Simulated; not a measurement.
# Pb2Dy2Au2, PBE: a self-consistent calculation at fixed positions

Program: an electronic-structure code (development build), plane waves with its own PAW datasets. The cell matches entry 1510122 of the Crystallography Open Database, at 1.046 times its volume per atom.

## Input

Lengths are in Å, energies in eV and positions fractional. Keys for the starting density, mixing and convergence are left out.

```yaml
crystal:
  lattice:
    - [0.0, 3.41522758, 3.41522758]
    - [3.41522758, 0.0, 3.41522758]
    - [6.83045516, 6.83045516, 0.0]
  atoms:
    - { symbol: Pb, position: [0.0, 0.0, 0.0] }
    - { symbol: Pb, position: [0.0, 0.0, 0.5] }
    - { symbol: Dy, position: [0.5, 0.5, 0.25], spin: 5.0 }
    - { symbol: Dy, position: [0.5, 0.5, 0.75], spin: 5.0 }
    - { symbol: Au, position: [0.25, 0.25, 0.125] }
    - { symbol: Au, position: [0.25, 0.25, 0.625] }
kpoints:
  mp_grid: { grid: [5, 5, 3], shift: [0.0, 0.0, 0.5] }
magnetization:
  spin_polarized: true
scf:
  occupations: { method: gaussian, width: 0.0516 }
hamiltonian:
  pseudopotentials: { kind: paw }
  xc: pbe
basis:
  ecutwfc: 420
```

## Result

- Free energy: -71326.0023 eV per cell, -11887.6670 eV per atom (its zero depends on the PAW datasets)
- Energy extrapolated to zero smearing: -71325.9833 eV per cell
- Valence electrons: 106
- k-points at the start of the run: 38 (the crystal's symmetry wasn't imposed)
- Spin: collinear
- Total spin moment of the cell: about 9.3 μB

Electrons near each atom are the smooth valence density's integral over a sphere (radii in Å: Pb 1.40, Dy 1.40, Au 1.40). The spheres may overlap, only waves up to 11 Å⁻¹ are summed, and the values aren't ionic charges. The spin moments are the program's own, from other spheres that don't overlap.

| Atom | Electrons | Spin moment, μB |
|---|---|---|
| Pb 1 | 12.12 | 0.00 |
| Pb 2 | 12.12 | -0.01 |
| Dy 3 | 17.80 | 4.63 |
| Dy 4 | 17.80 | 4.63 |
| Au 5 | 17.96 | 0.00 |
| Au 6 | 17.96 | -0.01 |

Long-wave Fourier components of the smooth valence density, as its integral over the cell times exp(-iG·r), in electrons:

| h k l | d, Å | Re | Im |
|---|---|---|---|
| 0 0 2 | 3.944 | -10.6 | -28.5 |
| 0 1 0 | 3.944 | -10.6 | -28.5 |
| 1 0 0 | 3.944 | -10.6 | -28.5 |
| 1 1 2 | 3.944 | -10.6 | 28.5 |
| 0 1 2 | 3.415 | 18.4 | 0.00 |
| 1 0 2 | 3.415 | 18.4 | 0.00 |
| 1 1 0 | 3.415 | 18.4 | 0.01 |
| 0 1 -2 | 2.415 | 51.0 | 0.00 |
| 1 0 -2 | 2.415 | 51.0 | 0.00 |
| 1 1 4 | 2.415 | 51.0 | 0.00 |
| 1 2 2 | 2.415 | 51.0 | 0.00 |
| 1 -1 0 | 2.415 | 51.0 | 0.00 |
| 2 1 2 | 2.415 | 51.0 | 0.00 |
| 1 1 -2 | 2.059 | -9.01 | -14.6 |

This state isn't known to be the ground state. An open f shell has many self-consistent states, and a run often ends in a higher one.
